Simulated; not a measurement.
# ReO6Sr2Zn, a composed functional: a self-consistent calculation at fixed positions

Program: an electronic-structure code (development build), plane waves with its own PAW datasets. The cell is strained, with displaced atoms. It was generated, and needn't be a real material.

## Input

Lengths are in Å, energies in eV and positions fractional. Keys for the starting density, mixing and convergence are left out.

```yaml
crystal:
  lattice:
    - [0.028692, 5.473168, -0.05151]
    - [5.553501, 0.028692, 0.015236]
    - [2.780164, 2.787889, -4.041589]
  atoms:
    - { symbol: Re, position: [0.497665, 0.503271, 0.001607] }
    - { symbol: O, position: [0.271215, 0.257559, 0.481634] }
    - { symbol: O, position: [0.756575, 0.740041, 0.501832] }
    - { symbol: O, position: [0.214326, 0.287445, 0.997498] }
    - { symbol: O, position: [0.298878, 0.774859, 0.986445] }
    - { symbol: O, position: [0.780954, 0.712303, 0.987105] }
    - { symbol: O, position: [0.702638, 0.227793, 0.98458] }
    - { symbol: Sr, position: [0.765182, 0.259515, 0.496584] }
    - { symbol: Sr, position: [0.263246, 0.750074, 0.501344] }
    - { symbol: Zn, position: [0.005801, 0.998241, 0.996222] }
kpoints:
  mp_grid: { grid: [4, 4, 5], shift: [0.5, 0.0, 0.5] }
magnetization:
  spin_polarized: false
scf:
  occupations: { method: cold, width: 0.0201 }
  lower_state_search: "off"
hamiltonian:
  pseudopotentials: { kind: paw }
  xc:
    exchange: { pbe: { weight: 1.0, kappa: 0.591, mu: 0.177 } }
    correlation: lda
basis:
  ecutwfc: 420
```

## Result

- Free energy: -24767.6563 eV per cell, -2476.7656 eV per atom (its zero depends on the PAW datasets)
- Energy extrapolated to zero smearing: -24767.6564 eV per cell
- Valence electrons: 83
- k-points at the start of the run: 40
- Spin: not polarised

Electrons near each atom are the smooth valence density's integral over a sphere (radii in Å: Re 1.40, O 0.95, Sr 1.40, Zn 1.40). The spheres may overlap, only waves up to 11 Å⁻¹ are summed, and the values aren't ionic charges.

| Atom | Electrons |
|---|---|
| Re 1 | 14.69 |
| O 2 | 5.76 |
| O 3 | 5.74 |
| O 4 | 5.76 |
| O 5 | 5.82 |
| O 6 | 5.79 |
| O 7 | 5.79 |
| Sr 8 | 8.06 |
| Sr 9 | 8.06 |
| Zn 10 | 11.86 |

Long-wave Fourier components of the smooth valence density, as its integral over the cell times exp(-iG·r), in electrons:

| h k l | d, Å | Re | Im |
|---|---|---|---|
| 0 1 0 | 4.582 | -2.98 | 0.29 |
| 1 0 1 | 4.565 | -2.44 | -0.38 |
| 0 1 1 | 4.558 | -2.13 | 0.58 |
| 1 0 0 | 4.486 | -2.32 | -0.40 |
| 0 0 1 | 4.023 | 17.7 | 0.95 |
| 1 1 1 | 3.918 | 16.6 | 0.99 |
| 1 -1 0 | 3.877 | 16.8 | -0.26 |
| 1 1 2 | 2.820 | 14.5 | -0.81 |
| 1 -1 1 | 2.816 | 14.9 | -0.39 |
| 1 1 0 | 2.794 | 14.5 | -0.81 |
| 0 2 1 | 2.777 | 16.8 | -0.88 |
| 1 -1 -1 | 2.768 | 14.4 | 0.97 |
| 2 0 1 | 2.736 | 17.1 | -3.92 |
| 1 0 2 | 2.426 | 0.46 | -0.14 |

This state isn't known to be the ground state.
